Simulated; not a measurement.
# SBr2, a composed functional: a self-consistent calculation at fixed positions

Program: an electronic-structure code (development build), plane waves with its own PAW datasets. The cell is a known structure type with other elements put in, at an estimated volume. It was generated, and needn't be a real material.

## Input

Lengths are in Å, energies in eV and positions fractional. Keys for the starting density, mixing and convergence are left out.

```yaml
crystal:
  lattice:
    - [1.947765, 3.373625, 0.0]
    - [-1.947765, 3.373625, 0.0]
    - [0.0, 0.0, 6.295814]
  atoms:
    - { symbol: S, position: [0.0, 0.0, 0.0] }
    - { symbol: Br, position: [0.3333, 0.3334, 0.2492] }
    - { symbol: Br, position: [0.6667, 0.6666, 0.7508] }
kpoints:
  mp_grid: { grid: [3, 3, 2], shift: [0, 0, 0] }
magnetization:
  spin_polarized: false
scf:
  occupations: { method: methfessel_paxton, width: 0.0218 }
hamiltonian:
  pseudopotentials: { kind: paw }
  xc: { exchange: pbe, correlation: pbe, exx: { coeff: 0.313 } }
basis:
  ecutwfc: 420
```

## Result

The hybrid ran on the mesh above. Its free energy and density were then corrected to a 5×5×3 mesh, by adding the change that a PBE run showed between the two meshes.

- Free energy: -6470.3434 eV per cell, -2156.7811 eV per atom (its zero depends on the PAW datasets)
- Valence electrons: 20
- k-points at the start of the run: 8
- Spin: not polarised

Electrons near each atom are the smooth valence density's integral over a sphere (radii in Å: S 1.32, Br 1.40). The spheres may overlap, only waves up to 11 Å⁻¹ are summed, and the values aren't ionic charges.

| Atom | Electrons |
|---|---|
| S 1 | 4.81 |
| Br 2 | 5.90 |
| Br 3 | 5.90 |

Long-wave Fourier components of the smooth valence density, as its integral over the cell times exp(-iG·r), in electrons:

| h k l | d, Å | Re | Im |
|---|---|---|---|
| 0 0 1 | 6.296 | 4.90 | 0.00 |
| 0 1 0 | 3.374 | -0.44 | 0.00 |
| 1 1 0 | 3.374 | -0.44 | 0.00 |
| 1 0 0 | 3.374 | -0.44 | 0.00 |
| 0 0 2 | 3.148 | -3.50 | 0.00 |
| 0 1 1 | 2.974 | -2.37 | 0.00 |
| 0 1 -1 | 2.974 | 7.11 | 0.00 |
| 1 1 1 | 2.974 | 7.11 | 0.00 |
| 1 1 -1 | 2.974 | -2.37 | 0.00 |
| 1 0 1 | 2.974 | -2.37 | 0.00 |
| 1 0 -1 | 2.974 | 7.11 | 0.00 |
| 0 1 2 | 2.302 | 2.55 | 0.00 |
| 0 1 -2 | 2.302 | 2.73 | 0.00 |
| 1 0 2 | 2.302 | 2.55 | 0.00 |

This state isn't known to be the ground state.
